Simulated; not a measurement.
# Pt3GaNd, a composed functional: a self-consistent calculation at fixed positions

Program: an electronic-structure code (development build), plane waves with its own PAW datasets. The cell is a known structure type with other elements put in, at an estimated volume. It was generated, and needn't be a real material.

## Input

Lengths are in Å, energies in eV and positions fractional. Keys for the starting density, mixing and convergence are left out.

```yaml
crystal:
  lattice:
    - [4.22325121, 0.0, 0.0]
    - [0.0, 4.22325121, 0.0]
    - [0.0, 0.0, 5.34391092]
  atoms:
    - { symbol: Pt, position: [0.5, 0.5, 0.1059], spin: 0.0 }
    - { symbol: Ga, position: [0.5, 0.5, 0.662], spin: 0.0 }
    - { symbol: Pt, position: [0.0, 0.5, 0.5], spin: 0.0 }
    - { symbol: Pt, position: [0.5, 0.0, 0.5], spin: 0.0 }
    - { symbol: Nd, position: [0.0, 0.0, 0.0], spin: 3.0 }
kpoints:
  mp_grid: { grid: [4, 4, 4], shift: [0, 0, 0] }
magnetization:
  spin_polarized: true
scf:
  occupations: { method: fermi_dirac }
hamiltonian:
  pseudopotentials: { kind: paw }
  xc:
    exchange: pbe
    correlation: pbe
    exx: { coeff: 0.454, omega: 0.134 }
basis:
  ecutwfc: 420
```

## Result

- Free energy: -48706.3695 eV per cell, -9741.2739 eV per atom (its zero depends on the PAW datasets)
- Energy extrapolated to zero smearing: -48706.3625 eV per cell
- Valence electrons: 81
- k-points at the start of the run: 18
- Spin: collinear
- Total spin moment of the cell: about 3.0 μB

Electrons near each atom are the smooth valence density's integral over a sphere (radii in Å: Pt 1.40, Ga 1.40, Nd 1.40). The spheres may overlap, only waves up to 11 Å⁻¹ are summed, and the values aren't ionic charges. The spin moments are the program's own, from other spheres that don't overlap.

| Atom | Electrons | Spin moment, μB |
|---|---|---|
| Pt 1 | 17.14 | -0.02 |
| Ga 2 | 13.31 | 0.00 |
| Pt 3 | 17.18 | -0.01 |
| Pt 4 | 17.18 | -0.01 |
| Nd 5 | 11.24 | 3.02 |

Long-wave Fourier components of the smooth valence density, as its integral over the cell times exp(-iG·r), in electrons:

| h k l | d, Å | Re | Im |
|---|---|---|---|
| 0 0 1 | 5.344 | -14.0 | 0.29 |
| 0 1 0 | 4.223 | -15.5 | 0.00 |
| 1 0 0 | 4.223 | -15.5 | 0.00 |
| 0 1 1 | 3.313 | 2.75 | -0.88 |
| 0 1 -1 | 3.313 | 2.75 | 0.88 |
| 1 0 1 | 3.313 | 2.75 | -0.88 |
| 1 0 -1 | 3.313 | 2.75 | 0.88 |
| 1 1 0 | 2.986 | 4.61 | 0.00 |
| 1 -1 0 | 2.986 | 4.62 | 0.00 |
| 0 0 2 | 2.672 | 23.5 | -17.1 |
| 1 1 1 | 2.607 | 27.1 | 1.33 |
| 1 1 -1 | 2.607 | 27.1 | -1.32 |
| 1 -1 1 | 2.607 | 27.1 | 1.32 |
| 1 -1 -1 | 2.607 | 27.1 | -1.32 |

This state isn't known to be the ground state. An open f shell has many self-consistent states, and a run often ends in a higher one.
